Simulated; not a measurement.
# Br8Au2Rb2, r2SCAN: a self-consistent calculation at fixed positions

Program: an electronic-structure code (development build), plane waves with its own PAW datasets. The cell is a crystal's, with a point defect. It was generated, and needn't be a real material.

## Input

Lengths are in Å, energies in eV and positions fractional. Keys for the starting density, mixing and convergence are left out.

```yaml
crystal:
  lattice:
    - [6.357147, -0.235405, 6.549868]
    - [-0.150455, 6.287715, -0.077932]
    - [-3.751645, 0.013957, 6.47947]
  atoms:
    - { symbol: Br, position: [0.123103, 0.999232, 0.278416] }
    - { symbol: Au, position: [0.390224, 0.480886, 0.261571] }
    - { symbol: Br, position: [0.871954, 0.031778, 0.727784] }
    - { symbol: Br, position: [0.608643, 0.526938, 0.773212] }
    - { symbol: Br, position: [0.168527, 0.299361, 0.885831] }
    - { symbol: Br, position: [0.336896, 0.787094, 0.618471] }
    - { symbol: Br, position: [0.81904, 0.707133, 0.115776] }
    - { symbol: Br, position: [0.668742, 0.215545, 0.398706] }
    - { symbol: Br, position: [0.015997, 0.002651, 0.984158] }
    - { symbol: Au, position: [0.503625, 0.491468, 0.501776] }
    - { symbol: Rb, position: [0.972785, 0.518303, 0.503874] }
    - { symbol: Rb, position: [0.480811, 0.990808, 0.993733] }
kpoints:
  mp_grid: { grid: [2, 3, 3], shift: [0.0, 0.0, 0.5] }
magnetization:
  spin_polarized: false
scf:
  occupations: { method: fermi_dirac, width: 0.1257 }
  lower_state_search: "off"
hamiltonian:
  pseudopotentials: { kind: paw }
  xc: r2scan
basis:
  ecutwfc: 500
```

## Result

- Free energy: -55231.2605 eV per cell, -4602.6050 eV per atom (its zero depends on the PAW datasets)
- Energy extrapolated to zero smearing: -55231.2431 eV per cell
- Valence electrons: 112
- k-points at the start of the run: 10
- Spin: not polarised

Electrons near each atom are the smooth valence density's integral over a sphere (radii in Å: Br 1.40, Au 1.40, Rb 1.40). The spheres may overlap, only waves up to 11 Å⁻¹ are summed, and the values aren't ionic charges.

| Atom | Electrons |
|---|---|
| Br 1 | 6.00 |
| Au 2 | 17.91 |
| Br 3 | 5.99 |
| Br 4 | 6.13 |
| Br 5 | 6.16 |
| Br 6 | 6.09 |
| Br 7 | 6.06 |
| Br 8 | 6.15 |
| Br 9 | 6.10 |
| Au 10 | 18.13 |
| Rb 11 | 7.45 |
| Rb 12 | 7.45 |

Long-wave Fourier components of the smooth valence density, as its integral over the cell times exp(-iG·r), in electrons:

| h k l | d, Å | Re | Im |
|---|---|---|---|
| 1 0 0 | 8.774 | -22.1 | -6.59 |
| 0 0 1 | 7.204 | -14.0 | -9.61 |
| 1 0 1 | 6.504 | 6.30 | 6.85 |
| 0 1 0 | 6.281 | -23.0 | -1.79 |
| 1 -1 0 | 5.243 | 30.1 | 3.32 |
| 1 1 0 | 4.981 | 27.1 | 4.90 |
| 1 0 -1 | 4.946 | 23.0 | -9.66 |
| 0 1 1 | 4.776 | 26.0 | 12.0 |
| 0 1 -1 | 4.693 | 28.9 | -9.64 |
| 1 -1 1 | 4.574 | -2.79 | -8.47 |
| 1 1 1 | 4.465 | -10.3 | -9.40 |
| 2 0 0 | 4.387 | 24.3 | 11.8 |
| 2 0 1 | 4.304 | -1.11 | -3.38 |
| 1 -1 -1 | 3.969 | 1.32 | 10.9 |

This state isn't known to be the ground state.
